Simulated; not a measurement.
# ReO6YSr2, a composed functional: a self-consistent calculation at fixed positions

Program: an electronic-structure code (development build), plane waves with its own PAW datasets. The cell is disordered. It was generated, and needn't be a real material.

## Input

Lengths are in Å, energies in eV and positions fractional. Keys for the starting density, mixing and convergence are left out.

```yaml
crystal:
  lattice:
    - [5.313096, 0.112063, -0.923432]
    - [0.210081, 5.805081, 0.154525]
    - [0.35571, -0.545334, 4.924728]
  atoms:
    - { symbol: Re, position: [0.682668, 0.021455, 0.143479] }
    - { symbol: O, position: [0.81702, 0.357413, 0.344712] }
    - { symbol: O, position: [0.323976, 0.213885, 0.357942] }
    - { symbol: O, position: [0.883034, 0.713609, 0.519652] }
    - { symbol: O, position: [0.516567, 0.46671, 0.291976] }
    - { symbol: O, position: [0.163911, 0.385152, 0.066585] }
    - { symbol: O, position: [0.125946, 0.611687, 0.73572] }
    - { symbol: "Y", position: [0.999281, 0.109534, 0.705637] }
    - { symbol: Sr, position: [0.205166, 0.797636, 0.210688] }
    - { symbol: Sr, position: [0.59238, 0.535681, 0.801649] }
kpoints:
  mp_grid: { grid: [4, 3, 4], shift: [0.0, 0.0, 0.5] }
magnetization:
  spin_polarized: false
scf:
  occupations: { method: fermi_dirac }
  lower_state_search: "off"
hamiltonian:
  pseudopotentials: { kind: paw }
  xc:
    exchange: { pbe: { weight: 1.0, kappa: 0.675, mu: 0.1706 } }
    correlation: lda
basis:
  ecutwfc: 420
```

## Result

- Free energy: -25265.9892 eV per cell, -2526.5989 eV per atom (its zero depends on the PAW datasets)
- Energy extrapolated to zero smearing: -25265.8201 eV per cell
- Valence electrons: 82
- k-points at the start of the run: 24
- Spin: not polarised

Electrons near each atom are the smooth valence density's integral over a sphere (radii in Å: Re 1.40, O 0.95, Y 1.40, Sr 1.40). The spheres may overlap, only waves up to 11 Å⁻¹ are summed, and the values aren't ionic charges.

| Atom | Electrons |
|---|---|
| Re 1 | 13.38 |
| O 2 | 5.45 |
| O 3 | 5.42 |
| O 4 | 5.49 |
| O 5 | 5.46 |
| O 6 | 5.44 |
| O 7 | 5.49 |
| Y 8 | 8.84 |
| Sr 9 | 8.26 |
| Sr 10 | 8.11 |

Long-wave Fourier components of the smooth valence density, as its integral over the cell times exp(-iG·r), in electrons:

| h k l | d, Å | Re | Im |
|---|---|---|---|
| 0 1 0 | 5.786 | -3.54 | -3.54 |
| 1 0 0 | 5.361 | 4.30 | 3.83 |
| 0 0 1 | 4.928 | 0.54 | -11.9 |
| 1 1 0 | 4.022 | 5.70 | 8.13 |
| 0 1 -1 | 3.901 | 9.67 | 5.80 |
| 1 -1 0 | 3.849 | 2.53 | 2.84 |
| 1 0 -1 | 3.819 | -6.29 | -12.3 |
| 0 1 1 | 3.618 | -2.16 | -6.50 |
| 1 0 1 | 3.463 | -4.35 | 8.86 |
| 1 1 -1 | 3.328 | -7.24 | 1.98 |
| 1 -1 -1 | 3.063 | -4.13 | 5.08 |
| 1 -1 1 | 3.005 | -6.69 | 20.5 |
| 1 1 1 | 2.939 | 5.83 | 7.01 |
| 0 2 0 | 2.893 | 5.68 | -4.49 |

This state isn't known to be the ground state.
